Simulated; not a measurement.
# Mo6BeSe8, PBE: a self-consistent calculation at fixed positions

Program: an electronic-structure code (development build), plane waves with its own PAW datasets. The cell is a known structure type with other elements put in, then strained and with its atoms displaced. It was generated, and needn't be a real material.

## Input

Lengths are in Å, energies in eV and positions fractional. Keys for the starting density, mixing and convergence are left out.

```yaml
crystal:
  lattice:
    - [4.760567, 2.639589, 3.659088]
    - [-4.82526, 2.664748, 3.720567]
    - [-0.010558, -5.368262, 3.735057]
  atoms:
    - { symbol: Mo, position: [0.430188, 0.562289, 0.233082] }
    - { symbol: Mo, position: [0.22603, 0.411748, 0.547561] }
    - { symbol: Mo, position: [0.564647, 0.225386, 0.415977] }
    - { symbol: Mo, position: [0.587401, 0.442544, 0.76139] }
    - { symbol: Mo, position: [0.790482, 0.547423, 0.438459] }
    - { symbol: Mo, position: [0.430698, 0.773261, 0.587508] }
    - { symbol: Be, position: [0.988936, 0.017455, 0.005958] }
    - { symbol: Se, position: [0.733985, 0.372084, 0.146314] }
    - { symbol: Se, position: [0.128429, 0.755733, 0.404985] }
    - { symbol: Se, position: [0.321592, 0.123589, 0.759394] }
    - { symbol: Se, position: [0.278851, 0.613751, 0.893237] }
    - { symbol: Se, position: [0.863781, 0.221287, 0.672207] }
    - { symbol: Se, position: [0.604569, 0.918474, 0.235613] }
    - { symbol: Se, position: [0.223754, 0.199169, 0.190273] }
    - { symbol: Se, position: [0.761663, 0.74329, 0.767364] }
kpoints:
  mp_grid: { grid: [3, 3, 3], shift: [0.0, 0.0, 0.5] }
magnetization:
  spin_polarized: false
scf:
  occupations: { method: fermi_dirac }
  lower_state_search: "off"
hamiltonian:
  pseudopotentials: { kind: paw }
  xc: pbe
basis:
  ecutwfc: 420
```

## Result

- Free energy: -73583.3452 eV per cell, -4905.5563 eV per atom (its zero depends on the PAW datasets)
- Energy extrapolated to zero smearing: -73583.2314 eV per cell
- Valence electrons: 214
- k-points at the start of the run: 14
- Spin: not polarised

Electrons near each atom are the smooth valence density's integral over a sphere (radii in Å: Mo 1.40, Be 1.31, Se 1.40). The spheres may overlap, only waves up to 11 Å⁻¹ are summed, and the values aren't ionic charges.

| Atom | Electrons |
|---|---|
| Mo 1 | 12.99 |
| Mo 2 | 12.91 |
| Mo 3 | 13.20 |
| Mo 4 | 13.20 |
| Mo 5 | 13.12 |
| Mo 6 | 13.03 |
| Be 7 | 1.30 |
| Se 8 | 15.67 |
| Se 9 | 15.36 |
| Se 10 | 15.17 |
| Se 11 | 15.35 |
| Se 12 | 15.20 |
| Se 13 | 15.18 |
| Se 14 | 15.12 |
| Se 15 | 15.44 |

Long-wave Fourier components of the smooth valence density, as its integral over the cell times exp(-iG·r), in electrons:

| h k l | d, Å | Re | Im |
|---|---|---|---|
| 0 1 0 | 6.641 | -30.7 | -5.73 |
| 1 0 0 | 6.549 | -36.2 | -2.70 |
| 0 0 1 | 6.539 | -29.8 | 2.34 |
| 1 -1 0 | 4.793 | 0.53 | -3.17 |
| 0 1 -1 | 4.680 | 6.30 | -1.71 |
| 1 0 -1 | 4.659 | -3.11 | -7.24 |
| 0 1 1 | 4.639 | -0.68 | -7.00 |
| 1 0 1 | 4.597 | -2.25 | 3.88 |
| 1 1 0 | 4.543 | 6.77 | -8.56 |
| 1 -1 -1 | 3.872 | 18.1 | -4.43 |
| 1 -1 1 | 3.859 | 8.31 | 16.3 |
| 1 1 -1 | 3.758 | -4.03 | -5.35 |
| 1 1 1 | 3.704 | 7.49 | -3.28 |
| 0 2 0 | 3.320 | -28.1 | -10.5 |

This state isn't known to be the ground state.
